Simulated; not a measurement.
# YRu2Si2, PBE0: a self-consistent calculation at fixed positions

Program: an electronic-structure code (development build), plane waves with its own PAW datasets. The cell is a known structure type with other elements put in, at an estimated volume. It was generated, and needn't be a real material.

## Input

Lengths are in Å, energies in eV and positions fractional. Keys for the starting density, mixing and convergence are left out.

```yaml
crystal:
  lattice:
    - [0.0, 4.12482095, 0.0]
    - [4.12482095, 0.0, 0.0]
    - [2.06240998, 2.06240998, -4.80187662]
  atoms:
    - { symbol: "Y", position: [0.0, 0.0, 0.0] }
    - { symbol: Ru, position: [0.75, 0.25, 0.5], spin: 2.0 }
    - { symbol: Ru, position: [0.25, 0.75, 0.5], spin: 2.0 }
    - { symbol: Si, position: [0.371, 0.371, 0.258] }
    - { symbol: Si, position: [0.629, 0.629, 0.742] }
kpoints:
  mp_grid: { grid: [3, 3, 2], shift: [0, 0, 0] }
magnetization:
  spin_polarized: true
scf:
  occupations: { method: fermi_dirac }
hamiltonian:
  pseudopotentials: { kind: paw }
  xc: pbe0
basis:
  ecutwfc: 420
```

## Result

The hybrid ran on the mesh above. Its free energy and density were then corrected to a 5×5×4 mesh, by adding the change that a PBE run showed between the two meshes.

- Free energy: -16888.7315 eV per cell, -3377.7463 eV per atom (its zero depends on the PAW datasets)
- Valence electrons: 51
- k-points at the start of the run: 8
- Spin: collinear, with every site's spin moment under 0.01 μB

Electrons near each atom are the smooth valence density's integral over a sphere (radii in Å: Y 1.40, Ru 1.40, Si 1.40). The spheres may overlap, only waves up to 11 Å⁻¹ are summed, and the values aren't ionic charges.

| Atom | Electrons |
|---|---|
| Y 1 | 8.79 |
| Ru 2 | 15.56 |
| Ru 3 | 15.56 |
| Si 4 | 4.03 |
| Si 5 | 4.03 |

Long-wave Fourier components of the smooth valence density, as its integral over the cell times exp(-iG·r), in electrons:

| h k l | d, Å | Re | Im |
|---|---|---|---|
| 0 0 1 | 4.802 | -18.6 | 0.00 |
| 0 1 1 | 3.790 | 4.09 | 0.00 |
| 1 0 1 | 3.790 | 4.09 | 0.00 |
| 0 1 0 | 3.790 | 4.10 | 0.00 |
| 1 0 0 | 3.790 | 4.10 | 0.00 |
| 1 -1 0 | 2.917 | -11.9 | 0.00 |
| 1 1 1 | 2.917 | -11.9 | 0.00 |
| 0 1 2 | 2.529 | 5.06 | 0.00 |
| 0 1 -1 | 2.529 | 5.06 | 0.00 |
| 1 0 2 | 2.529 | 5.06 | 0.00 |
| 1 0 -1 | 2.529 | 5.06 | 0.00 |
| 1 1 0 | 2.493 | 19.9 | 0.00 |
| 1 1 2 | 2.493 | 19.8 | 0.00 |
| 1 -1 1 | 2.493 | 19.9 | 0.00 |

This state isn't known to be the ground state.
